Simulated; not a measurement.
# LuNi, a composed functional: a self-consistent calculation at fixed positions

Program: an electronic-structure code (development build), plane waves with its own PAW datasets. The cell is a known structure type with other elements put in, at an estimated volume. It was generated, and needn't be a real material.

## Input

Lengths are in Å, energies in eV and positions fractional. Keys for the starting density, mixing and convergence are left out.

```yaml
crystal:
  lattice:
    - [3.313567, 0.0, 0.0]
    - [0.0, 3.313567, 0.0]
    - [0.0, 0.0, 3.313567]
  atoms:
    - { symbol: Lu, position: [0.5, 0.5, 0.5] }
    - { symbol: Ni, position: [0.0, 0.0, 0.0], spin: 2.0 }
kpoints:
  mp_grid: { grid: [5, 5, 5], shift: [0, 0, 0] }
magnetization:
  spin_polarized: true
scf:
  occupations: { method: fermi_dirac }
hamiltonian:
  pseudopotentials: { kind: paw }
  xc: { preset: r2scan0, exx: 0.339 }
basis:
  ecutwfc: 500
```

## Result

- Free energy: -20579.9226 eV per cell, -10289.9613 eV per atom (its zero depends on the PAW datasets)
- Energy extrapolated to zero smearing: -20579.9198 eV per cell
- Valence electrons: 43
- k-points at the start of the run: 10
- Spin: collinear
- Total spin moment of the cell: about 1.0 μB

Electrons near each atom are the smooth valence density's integral over a sphere (radii in Å: Lu 1.40, Ni 1.38). The spheres may overlap, only waves up to 11 Å⁻¹ are summed, and the values aren't ionic charges. The spin moments are the program's own, from other spheres that don't overlap.

| Atom | Electrons | Spin moment, μB |
|---|---|---|
| Lu 1 | 22.87 | -0.10 |
| Ni 2 | 17.42 | 1.42 |

Long-wave Fourier components of the smooth valence density, as the integral over the cell of the density times exp(-iG·r), in electrons:

| h k l | d, Å | Re | Im |
|---|---|---|---|
| 0 0 1 | 3.314 | -3.93 | 0.00 |
| 0 1 0 | 3.314 | -3.94 | 0.00 |
| 1 0 0 | 3.314 | -3.93 | 0.00 |
| 0 1 1 | 2.343 | 26.2 | 0.00 |
| 0 1 -1 | 2.343 | 26.2 | 0.00 |
| 1 0 1 | 2.343 | 26.2 | 0.00 |
| 1 0 -1 | 2.343 | 26.2 | 0.00 |
| 1 1 0 | 2.343 | 26.2 | 0.00 |
| 1 -1 0 | 2.343 | 26.2 | 0.00 |
| 1 1 1 | 1.913 | -2.10 | 0.00 |
| 1 1 -1 | 1.913 | -2.10 | 0.00 |
| 1 -1 1 | 1.913 | -2.10 | 0.00 |
| 1 -1 -1 | 1.913 | -2.10 | 0.00 |
| 0 0 2 | 1.657 | 18.8 | 0.00 |

This state isn't known to be the ground state.
